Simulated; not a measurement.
# Li2CaF8Hf, PBE: a self-consistent calculation at fixed positions

Program: an electronic-structure code (development build), plane waves with its own PAW datasets. The cell is strained, with displaced atoms. It was generated, and needn't be a real material.

## Input

Lengths are in Å, energies in eV and positions fractional. Keys for the starting density, mixing and convergence are left out.

```yaml
crystal:
  lattice:
    - [0.004536, 5.256075, -0.060082]
    - [5.211133, 0.004536, -0.124256]
    - [2.735889, 2.692225, -5.57467]
  atoms:
    - { symbol: Li, position: [0.476724, 0.504638, 0.018003] }
    - { symbol: Ca, position: [0.012819, 0.987611, 0.98701] }
    - { symbol: F, position: [0.586905, 0.698518, 0.172689] }
    - { symbol: F, position: [0.347239, 0.755546, 0.784715] }
    - { symbol: F, position: [0.259574, 0.114299, 0.183545] }
    - { symbol: F, position: [0.871528, 0.440534, 0.808927] }
    - { symbol: F, position: [0.002033, 0.636551, 0.366858] }
    - { symbol: F, position: [0.393738, 0.361025, 0.640455] }
    - { symbol: F, position: [0.634801, 0.046174, 0.338211] }
    - { symbol: F, position: [0.971805, 0.001638, 0.645841] }
    - { symbol: Hf, position: [0.235998, 0.756224, 0.492018] }
    - { symbol: Li, position: [0.755052, 0.259392, 0.493823] }
kpoints:
  mp_grid: { grid: [4, 4, 4], shift: [0.0, 0.5, 0.0] }
magnetization:
  spin_polarized: false
scf:
  occupations: { method: fermi_dirac }
  lower_state_search: "off"
hamiltonian:
  pseudopotentials: { kind: paw }
  xc: pbe
basis:
  ecutwfc: 420
```

## Result

- Free energy: -24434.4570 eV per cell, -2036.2047 eV per atom (its zero depends on the PAW datasets)
- Energy extrapolated to zero smearing: -24434.4570 eV per cell
- Valence electrons: 98
- k-points at the start of the run: 32
- Spin: not polarised

Electrons near each atom are the smooth valence density's integral over a sphere (radii in Å: Li 1.40, Ca 1.40, F 0.96, Hf 1.40). The spheres may overlap, only waves up to 11 Å⁻¹ are summed, and the values aren't ionic charges.

| Atom | Electrons |
|---|---|
| Li 1 | 3.26 |
| Ca 2 | 8.46 |
| F 3 | 6.73 |
| F 4 | 6.72 |
| F 5 | 6.75 |
| F 6 | 6.73 |
| F 7 | 6.78 |
| F 8 | 6.73 |
| F 9 | 6.72 |
| F 10 | 6.73 |
| Hf 11 | 24.01 |
| Li 12 | 3.16 |

Long-wave Fourier components of the smooth valence density, as its integral over the cell times exp(-iG·r), in electrons:

| h k l | d, Å | Re | Im |
|---|---|---|---|
| 0 0 1 | 5.477 | -20.8 | -0.21 |
| 0 1 1 | 4.791 | 5.90 | -23.3 |
| 1 0 1 | 4.780 | 1.84 | 23.4 |
| 1 0 0 | 4.697 | 5.30 | -21.6 |
| 0 1 0 | 4.619 | 7.10 | 23.4 |
| 1 1 1 | 3.700 | -12.3 | -1.50 |
| 1 -1 0 | 3.697 | -12.2 | -4.73 |
| 1 1 2 | 3.139 | 22.8 | 5.21 |
| 1 -1 -1 | 3.089 | 27.6 | 2.41 |
| 0 1 2 | 3.058 | -4.58 | 8.63 |
| 1 -1 1 | 3.040 | 23.0 | 3.06 |
| 1 0 2 | 3.031 | 1.88 | -6.07 |
| 1 1 0 | 2.998 | 23.5 | -1.21 |
| 1 0 -1 | 2.967 | -4.55 | 8.01 |

This state isn't known to be the ground state.
